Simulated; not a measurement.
# O7Zn2V2, r2SCAN: a self-consistent calculation at fixed positions

Program: an electronic-structure code (development build), plane waves with its own PAW datasets. The cell is strained, with displaced atoms. It was generated, and needn't be a real material.

## Input

Lengths are in Å, energies in eV and positions fractional. Keys for the starting density, mixing and convergence are left out.

```yaml
crystal:
  lattice:
    - [3.51510961, 4.34930969, 0.031975]
    - [3.50964623, -4.34482189, -0.04042535]
    - [1.60470605, -0.03997559, -4.9227591]
  atoms:
    - { symbol: O, position: [0.40617195, 0.40715295, 0.80291374], spin: 0.0 }
    - { symbol: O, position: [0.58177886, 0.58582453, 0.20476898], spin: 0.0 }
    - { symbol: O, position: [0.35579593, 0.05726439, 0.29198976], spin: 0.0 }
    - { symbol: O, position: [0.94022778, 0.6425999, 0.7027674], spin: 0.0 }
    - { symbol: O, position: [0.63185892, 0.93574196, 0.71069436], spin: 0.0 }
    - { symbol: O, position: [0.06514564, 0.38170739, 0.29948399], spin: 0.0 }
    - { symbol: Zn, position: [0.31498921, 0.6946255, 0.48852989], spin: 0.0 }
    - { symbol: Zn, position: [0.68806218, 0.32255752, 0.4965925], spin: 0.0 }
    - { symbol: V, position: [0.21359402, 0.2131133, 0.09420916], spin: 2.0 }
    - { symbol: V, position: [0.79457953, 0.78968411, 0.89870285], spin: 2.0 }
    - { symbol: O, position: [0.99782875, 0.99813009, 0.00231774], spin: 0.0 }
kpoints:
  mp_grid: { grid: [4, 4, 4], shift: [0.5, 0.0, 0.5] }
magnetization:
  spin_polarized: true
scf:
  occupations: { method: fermi_dirac }
hamiltonian:
  pseudopotentials: { kind: paw }
  xc: r2scan
basis:
  ecutwfc: 500
```

## Result

- Free energy: -16470.5515 eV per cell, -1497.3229 eV per atom (its zero depends on the PAW datasets)
- Energy extrapolated to zero smearing: -16470.5515 eV per cell
- Valence electrons: 92
- k-points at the start of the run: 32
- Spin: collinear, with every site's spin moment under 0.01 μB

Electrons near each atom are the smooth valence density's integral over a sphere (radii in Å: O 0.95, Zn 1.40, V 1.40). The spheres may overlap, only waves up to 11 Å⁻¹ are summed, and the values aren't ionic charges.

| Atom | Electrons |
|---|---|
| O 1 | 5.74 |
| O 2 | 5.70 |
| O 3 | 5.80 |
| O 4 | 5.77 |
| O 5 | 5.75 |
| O 6 | 5.67 |
| Zn 7 | 11.04 |
| Zn 8 | 10.98 |
| V 9 | 14.89 |
| V 10 | 15.00 |
| O 11 | 5.89 |

Long-wave Fourier components of the smooth valence density, as the integral over the cell of the density times exp(-iG·r), in electrons:

| h k l | d, Å | Re | Im |
|---|---|---|---|
| 1 0 0 | 5.311 | -3.42 | -0.79 |
| 0 1 0 | 5.279 | -4.10 | 1.05 |
| 0 0 1 | 4.920 | -0.33 | -0.73 |
| 1 -1 0 | 4.347 | 15.2 | -0.99 |
| 0 1 1 | 4.171 | -2.75 | 0.25 |
| 1 0 1 | 4.131 | -4.91 | 0.28 |
| 1 1 0 | 3.338 | -5.97 | 0.07 |
| 1 -1 -1 | 3.285 | 35.2 | -0.66 |
| 1 1 1 | 3.276 | -39.9 | 0.32 |
| 1 0 -1 | 3.246 | 27.0 | -0.95 |
| 1 -1 1 | 3.231 | 35.4 | 1.53 |
| 0 1 -1 | 3.212 | 26.2 | -1.81 |
| 2 -1 0 | 2.664 | 11.6 | -0.19 |
| 2 0 0 | 2.656 | -11.7 | 0.96 |

This state isn't known to be the ground state.
